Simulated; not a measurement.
# NaPd, PBE with spin-orbit coupling: a self-consistent calculation at fixed positions

Program: an electronic-structure code (development build), plane waves with its own PAW datasets. The cell is a known structure type with other elements put in, at an estimated volume. It was generated, and needn't be a real material.

## Input

Lengths are in Å, energies in eV and positions fractional. Keys for the starting density, mixing and convergence are left out.

```yaml
crystal:
  lattice:
    - [0.0, 2.64828, 2.64828]
    - [2.64828, 0.0, 2.64828]
    - [2.64828, 2.64828, 0.0]
  atoms:
    - { symbol: Na, position: [0.0, 0.0, 0.0] }
    - { symbol: Pd, position: [0.5, 0.5, 0.5], spin: 1, spin_axis: [0.70711, 0.70711, 0.0] }
kpoints:
  mp_grid: { grid: [6, 6, 6], shift: [0.0, 0.0, 0.0] }
magnetization:
  noncollinear: true
  spin_orbit: true
scf:
  occupations: { method: fermi_dirac, width: 0.0163 }
hamiltonian:
  pseudopotentials: { kind: paw_fr }
  xc: pbe
basis:
  ecutwfc: 420
```

## Result

- Free energy: -8460.4243 eV per cell, -4230.2122 eV per atom (its zero depends on the PAW datasets)
- Energy extrapolated to zero smearing: -8460.4234 eV per cell
- Valence electrons: 27
- k-points at the start of the run: 46
- Spin: spinor wavefunctions, with every site's spin moment under 0.01 μB

Electrons near each atom are the smooth valence density's integral over a sphere (radii in Å: Na 1.40, Pd 1.40). The spheres may overlap, only waves up to 11 Å⁻¹ are summed, and the values aren't ionic charges.

| Atom | Electrons |
|---|---|
| Na 1 | 8.64 |
| Pd 2 | 17.13 |

Long-wave Fourier components of the smooth valence density, as its integral over the cell times exp(-iG·r), in electrons:

| h k l | d, Å | Re | Im |
|---|---|---|---|
| 0 1 0 | 3.058 | -5.18 | 0.00 |
| 1 0 0 | 3.058 | -5.18 | 0.00 |
| 1 1 1 | 3.058 | -5.18 | 0.00 |
| 0 0 1 | 3.058 | -5.18 | 0.00 |
| 0 1 1 | 2.648 | 16.8 | 0.00 |
| 1 0 1 | 2.648 | 16.8 | 0.00 |
| 1 1 0 | 2.648 | 16.8 | 0.00 |
| 1 2 1 | 1.873 | 11.8 | 0.00 |
| 2 1 1 | 1.873 | 11.8 | 0.00 |
| 0 1 -1 | 1.873 | 11.8 | 0.00 |
| 1 0 -1 | 1.873 | 11.8 | 0.00 |
| 1 1 2 | 1.873 | 11.8 | 0.00 |
| 1 -1 0 | 1.873 | 11.8 | 0.00 |
| 0 2 1 | 1.597 | -0.63 | 0.00 |

This state isn't known to be the ground state.
